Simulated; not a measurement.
# SrPt3Al2Na2TeCl2, BLYP: a self-consistent calculation at fixed positions

Program: an electronic-structure code (development build), plane waves with its own PAW datasets. The cell is a stack of two films. It was generated, and needn't be a real material.

## Input

Lengths are in Å, energies in eV and positions fractional. Keys for the starting density, mixing and convergence are left out.

```yaml
crystal:
  lattice:
    - [5.705357, -0.098891, 0.183777]
    - [-2.476124, 5.87021, -0.089294]
    - [0.269939, -0.018358, 8.257142]
  atoms:
    - { symbol: Sr, position: [0.233858, 0.874892, 0.172319] }
    - { symbol: Pt, position: [0.242284, 0.398347, 0.159241] }
    - { symbol: Pt, position: [0.830564, 0.091957, 0.34895] }
    - { symbol: Pt, position: [0.73581, 0.382138, 0.16178] }
    - { symbol: Al, position: [0.642239, 0.683344, 0.27581] }
    - { symbol: Al, position: [0.852587, 0.114122, 0.040925] }
    - { symbol: Na, position: [0.209039, 0.112077, 0.544216] }
    - { symbol: Na, position: [0.962814, 0.377358, 0.801903] }
    - { symbol: Te, position: [0.587625, 0.735858, 0.680151] }
    - { symbol: Cl, position: [0.394896, 0.9592, 0.876328] }
    - { symbol: Cl, position: [0.781521, 0.54341, 0.466096] }
kpoints:
  mp_grid: { grid: [4, 3, 3], shift: [0.0, 0.5, 0.5] }
magnetization:
  spin_polarized: false
scf:
  occupations: { method: gaussian, width: 0.026 }
  lower_state_search: "off"
hamiltonian:
  pseudopotentials: { kind: paw }
  xc: blyp
basis:
  ecutwfc: 420
```

## Result

- Free energy: -54434.9847 eV per cell, -4948.6350 eV per atom (its zero depends on the PAW datasets)
- Energy extrapolated to zero smearing: -54434.9833 eV per cell
- Valence electrons: 118
- k-points at the start of the run: 19
- Spin: not polarised

Electrons near each atom are the smooth valence density's integral over a sphere (radii in Å: Sr 1.40, Pt 1.40, Al 1.40, Na 1.40, Te 1.40, Cl 1.28). The spheres may overlap, only waves up to 11 Å⁻¹ are summed, and the values aren't ionic charges.

| Atom | Electrons |
|---|---|
| Sr 1 | 8.15 |
| Pt 2 | 17.02 |
| Pt 3 | 17.04 |
| Pt 4 | 17.22 |
| Al 5 | 2.64 |
| Al 6 | 2.48 |
| Na 7 | 8.23 |
| Na 8 | 8.26 |
| Te 9 | 14.05 |
| Cl 10 | 6.30 |
| Cl 11 | 6.35 |

Long-wave Fourier components of the smooth valence density, as its integral over the cell times exp(-iG·r), in electrons:

| h k l | d, Å | Re | Im |
|---|---|---|---|
| 0 0 1 | 8.244 | 0.95 | -26.1 |
| 0 1 0 | 5.826 | -5.71 | -16.7 |
| 1 0 0 | 5.212 | 2.56 | 11.8 |
| 1 -1 0 | 5.021 | -1.91 | 14.4 |
| 0 1 -1 | 4.764 | 8.39 | -12.1 |
| 0 1 1 | 4.752 | -36.5 | -1.80 |
| 1 0 1 | 4.526 | 1.54 | -22.2 |
| 1 -1 1 | 4.404 | -19.6 | -1.71 |
| 1 0 -1 | 4.294 | -5.37 | -1.75 |
| 1 -1 -1 | 4.181 | -13.5 | -6.97 |
| 0 0 2 | 4.122 | -22.4 | -18.7 |
| 0 1 -2 | 3.369 | 6.73 | -20.2 |
| 0 1 2 | 3.361 | 11.0 | 19.9 |
| 1 0 2 | 3.329 | -12.4 | 4.50 |

This state isn't known to be the ground state.
